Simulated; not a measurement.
# Mn2Ni4O8, PBE +U: a self-consistent calculation at fixed positions

Program: an electronic-structure code (development build), plane waves with its own PAW datasets. The cell is a known structure type with other elements put in, then strained and with its atoms displaced. It was generated, and needn't be a real material.

## Input

Lengths are in Å, energies in eV and positions fractional. Keys for the starting density, mixing and convergence are left out.

```yaml
crystal:
  lattice:
    - [0.076325, 4.358748, 4.472864]
    - [4.378558, 0.091795, 4.457394]
    - [4.409538, 4.374258, 0.060815]
  atoms:
    - { symbol: Mn, position: [0.005881, 0.99528, 0.98894], spin: 4.5 }
    - { symbol: Mn, position: [0.240436, 0.256177, 0.257849], spin: 4.5 }
    - { symbol: Ni, position: [0.616491, 0.634368, 0.622128], spin: 2.0 }
    - { symbol: Ni, position: [0.131403, 0.631124, 0.61902], spin: -2.0 }
    - { symbol: Ni, position: [0.625852, 0.622809, 0.11762], spin: -2.0 }
    - { symbol: Ni, position: [0.631172, 0.129355, 0.618238], spin: -2.0 }
    - { symbol: O, position: [0.380147, 0.380026, 0.357003] }
    - { symbol: O, position: [0.391139, 0.865101, 0.86463] }
    - { symbol: O, position: [0.389337, 0.379575, 0.880906] }
    - { symbol: O, position: [0.88926, 0.368124, 0.881878] }
    - { symbol: O, position: [0.865573, 0.377543, 0.380942] }
    - { symbol: O, position: [0.858128, 0.888657, 0.878649] }
    - { symbol: O, position: [0.370646, 0.869871, 0.387391] }
    - { symbol: O, position: [0.883534, 0.863369, 0.383488] }
kpoints:
  mp_grid: { grid: [4, 4, 4], shift: [0.5, 0.0, 0.5] }
magnetization:
  spin_polarized: true
scf:
  occupations: { method: fermi_dirac, width: 0.052 }
hamiltonian:
  pseudopotentials: { kind: paw }
  xc: pbe
  hubbard:
    projectors: all-electron-ortho-atomic
    sites: [{ species: Ni, l: d, u_eff: 5.96 }]
basis:
  ecutwfc: 420
```

## Result

- Free energy: -35683.7918 eV per cell, -2548.8423 eV per atom (its zero depends on the PAW datasets)
- Energy extrapolated to zero smearing: -35683.7663 eV per cell
- Valence electrons: 150
- k-points at the start of the run: 32
- Spin: collinear
- Total spin moment of the cell: about 2.0 μB

Electrons near each atom are the smooth valence density's integral over a sphere (radii in Å: Mn 1.40, Ni 1.38, O 0.95). The spheres may overlap, only waves up to 11 Å⁻¹ are summed, and the values aren't ionic charges. The spin moments are the program's own, from other spheres that don't overlap.

| Atom | Electrons | Spin moment, μB |
|---|---|---|
| Mn 1 | 14.88 | 2.51 |
| Mn 2 | 15.01 | 2.42 |
| Ni 3 | 17.26 | 1.68 |
| Ni 4 | 17.14 | -1.68 |
| Ni 5 | 17.19 | -1.68 |
| Ni 6 | 17.16 | -1.68 |
| O 7 | 5.62 | -0.04 |
| O 8 | 5.63 | -0.06 |
| O 9 | 5.60 | -0.04 |
| O 10 | 5.60 | -0.06 |
| O 11 | 5.63 | -0.05 |
| O 12 | 5.62 | -0.06 |
| O 13 | 5.62 | -0.04 |
| O 14 | 5.60 | -0.07 |

Long-wave Fourier components of the smooth valence density, as its integral over the cell times exp(-iG·r), in electrons:

| h k l | d, Å | Re | Im |
|---|---|---|---|
| 1 1 1 | 5.134 | -9.17 | -8.29 |
| 0 0 1 | 5.041 | -11.0 | 10.2 |
| 1 0 0 | 5.015 | -10.4 | 9.59 |
| 0 1 0 | 4.991 | -10.0 | 11.2 |
| 1 1 0 | 4.434 | 3.13 | -0.42 |
| 0 1 1 | 4.355 | -2.54 | 2.15 |
| 1 0 1 | 4.319 | -0.65 | 0.28 |
| 1 2 1 | 3.123 | 20.6 | 1.59 |
| 2 1 1 | 3.121 | 20.6 | -2.18 |
| 1 1 2 | 3.105 | 20.7 | -1.14 |
| 1 0 -1 | 3.091 | 20.4 | 1.92 |
| 0 1 -1 | 3.068 | 20.5 | -3.38 |
| 1 -1 0 | 3.030 | 20.2 | 2.81 |
| 2 2 1 | 2.689 | 23.7 | -27.8 |

This state isn't known to be the ground state.
